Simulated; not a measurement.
# BaFeO3, PBE with spin-orbit coupling: a self-consistent calculation at fixed positions

Program: an electronic-structure code (development build), plane waves with its own PAW datasets. The cell is a known structure type with other elements put in, at an estimated volume. It was generated, and needn't be a real material.

## Input

Lengths are in Å, energies in eV and positions fractional. Keys for the starting density, mixing and convergence are left out.

```yaml
crystal:
  lattice:
    - [4.02998046, 0.0, 0.0]
    - [0.0, 4.02998046, 0.0]
    - [0.0, 0.0, 4.02998046]
  atoms:
    - { symbol: Ba, position: [0.0, 0.0, 0.0] }
    - { symbol: Fe, position: [0.5, 0.5, 0.5], spin: 4, spin_axis: [0.08382, 0.32734, 0.94118] }
    - { symbol: O, position: [0.5, 0.5, 0.0] }
    - { symbol: O, position: [0.0, 0.5, 0.5] }
    - { symbol: O, position: [0.5, 0.0, 0.5] }
kpoints:
  mp_grid: { grid: [5, 5, 5], shift: [0.0, 0.0, 0.0] }
magnetization:
  noncollinear: true
  spin_orbit: true
scf:
  occupations: { method: fermi_dirac }
hamiltonian:
  pseudopotentials: { kind: paw_fr }
  xc: pbe
basis:
  ecutwfc: 420
```

## Result

- Free energy: -12139.3492 eV per cell, -2427.8698 eV per atom (its zero depends on the PAW datasets)
- Energy extrapolated to zero smearing: -12139.3240 eV per cell
- Valence electrons: 44
- k-points at the start of the run: 63
- Spin: spinor wavefunctions
- Total spin moment of the cell: about (0.3, 1.2, 3.5) μB

Electrons near each atom are the smooth valence density's integral over a sphere (radii in Å: Ba 1.40, Fe 1.40, O 0.95). The spheres may overlap, only waves up to 11 Å⁻¹ are summed, and the values aren't ionic charges. The spin moments are the program's own, under a smooth weight round each atom that overlaps its neighbours', so an atom can show some of a neighbour's spin and they needn't add up to the total.

| Atom | Electrons | Spin moment (x, y, z), μB |
|---|---|---|
| Ba 1 | 7.40 | 0.00, 0.00, 0.01 |
| Fe 2 | 15.87 | 0.25, 0.98, 2.82 |
| O 3 | 5.60 | 0.03, 0.12, 0.35 |
| O 4 | 5.60 | 0.03, 0.12, 0.35 |
| O 5 | 5.60 | 0.03, 0.12, 0.35 |

Long-wave Fourier components of the smooth valence density, as its integral over the cell times exp(-iG·r), in electrons:

| h k l | d, Å | Re | Im |
|---|---|---|---|
| 0 0 1 | 4.030 | -12.6 | 0.00 |
| 0 1 0 | 4.030 | -12.6 | 0.00 |
| 1 0 0 | 4.030 | -12.6 | 0.00 |
| 0 1 1 | 2.850 | 9.62 | 0.00 |
| 0 1 -1 | 2.850 | 9.62 | 0.00 |
| 1 0 1 | 2.850 | 9.62 | 0.00 |
| 1 0 -1 | 2.850 | 9.62 | 0.00 |
| 1 1 0 | 2.850 | 9.62 | 0.00 |
| 1 -1 0 | 2.850 | 9.62 | 0.00 |
| 1 1 1 | 2.327 | 3.19 | 0.00 |
| 1 1 -1 | 2.327 | 3.19 | 0.00 |
| 1 -1 1 | 2.327 | 3.19 | 0.00 |
| 1 -1 -1 | 2.327 | 3.19 | 0.00 |
| 0 0 2 | 2.015 | 18.4 | 0.00 |

This state isn't known to be the ground state.
